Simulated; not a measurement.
# Zr2Ga2Se6, a composed functional: a self-consistent calculation at fixed positions

Program: an electronic-structure code (development build), plane waves with its own PAW datasets. The cell is a known structure type with other elements put in, then strained and with its atoms displaced. It was generated, and needn't be a real material.

## Input

Lengths are in Å, energies in eV and positions fractional. Keys for the starting density, mixing and convergence are left out.

```yaml
crystal:
  lattice:
    - [3.785201, -0.001808, -0.006934]
    - [1.895398, -5.877103, -0.016162]
    - [0.016029, -0.01896, -8.725216]
  atoms:
    - { symbol: Zr, position: [0.707123, 0.504494, 0.769718] }
    - { symbol: Zr, position: [0.255545, 0.508013, 0.239023] }
    - { symbol: Ga, position: [0.988052, 0.993198, 0.002316] }
    - { symbol: Ga, position: [0.021916, 0.011679, 0.505397] }
    - { symbol: Se, position: [0.322581, 0.319956, 0.942786] }
    - { symbol: Se, position: [0.664915, 0.711616, 0.457647] }
    - { symbol: Se, position: [0.629498, 0.714136, 0.053245] }
    - { symbol: Se, position: [0.387888, 0.275592, 0.563003] }
    - { symbol: Se, position: [0.090839, 0.840814, 0.750152] }
    - { symbol: Se, position: [0.947642, 0.142725, 0.239804] }
kpoints:
  mp_grid: { grid: [5, 3, 2], shift: [0.0, 0.5, 0.0] }
magnetization:
  spin_polarized: false
scf:
  occupations: { method: fermi_dirac }
  lower_state_search: "off"
hamiltonian:
  pseudopotentials: { kind: paw }
  xc: { exchange: slater, correlation: vwn5 }
basis:
  ecutwfc: 420
```

## Result

- Free energy: -47880.2784 eV per cell, -4788.0278 eV per atom (its zero depends on the PAW datasets)
- Energy extrapolated to zero smearing: -47880.2198 eV per cell
- Valence electrons: 146
- k-points at the start of the run: 16
- Spin: not polarised

Electrons near each atom are the smooth valence density's integral over a sphere (radii in Å: Zr 1.40, Ga 1.40, Se 1.40). The spheres may overlap, only waves up to 11 Å⁻¹ are summed, and the values aren't ionic charges.

| Atom | Electrons |
|---|---|
| Zr 1 | 10.08 |
| Zr 2 | 9.89 |
| Ga 3 | 12.36 |
| Ga 4 | 12.34 |
| Se 5 | 15.24 |
| Se 6 | 15.10 |
| Se 7 | 15.28 |
| Se 8 | 15.13 |
| Se 9 | 15.28 |
| Se 10 | 15.24 |

Long-wave Fourier components of the smooth valence density, as its integral over the cell times exp(-iG·r), in electrons:

| h k l | d, Å | Re | Im |
|---|---|---|---|
| 0 0 1 | 8.725 | 2.94 | 2.44 |
| 0 1 0 | 5.876 | 5.48 | 2.02 |
| 0 1 1 | 4.884 | -8.83 | -0.64 |
| 0 1 -1 | 4.864 | 0.28 | 3.23 |
| 0 0 2 | 4.363 | 19.7 | -3.93 |
| 1 1 0 | 3.604 | 13.8 | -0.94 |
| 1 0 0 | 3.602 | 9.98 | -2.97 |
| 0 1 2 | 3.510 | 8.22 | -3.35 |
| 0 1 -2 | 3.495 | 10.6 | 5.47 |
| 1 1 1 | 3.337 | -8.80 | 1.84 |
| 1 0 1 | 3.332 | 11.3 | -5.50 |
| 1 0 -1 | 3.327 | -7.15 | 1.67 |
| 1 1 -1 | 3.325 | 12.2 | -1.01 |
| 0 2 0 | 2.938 | -13.9 | -0.16 |

This state isn't known to be the ground state.
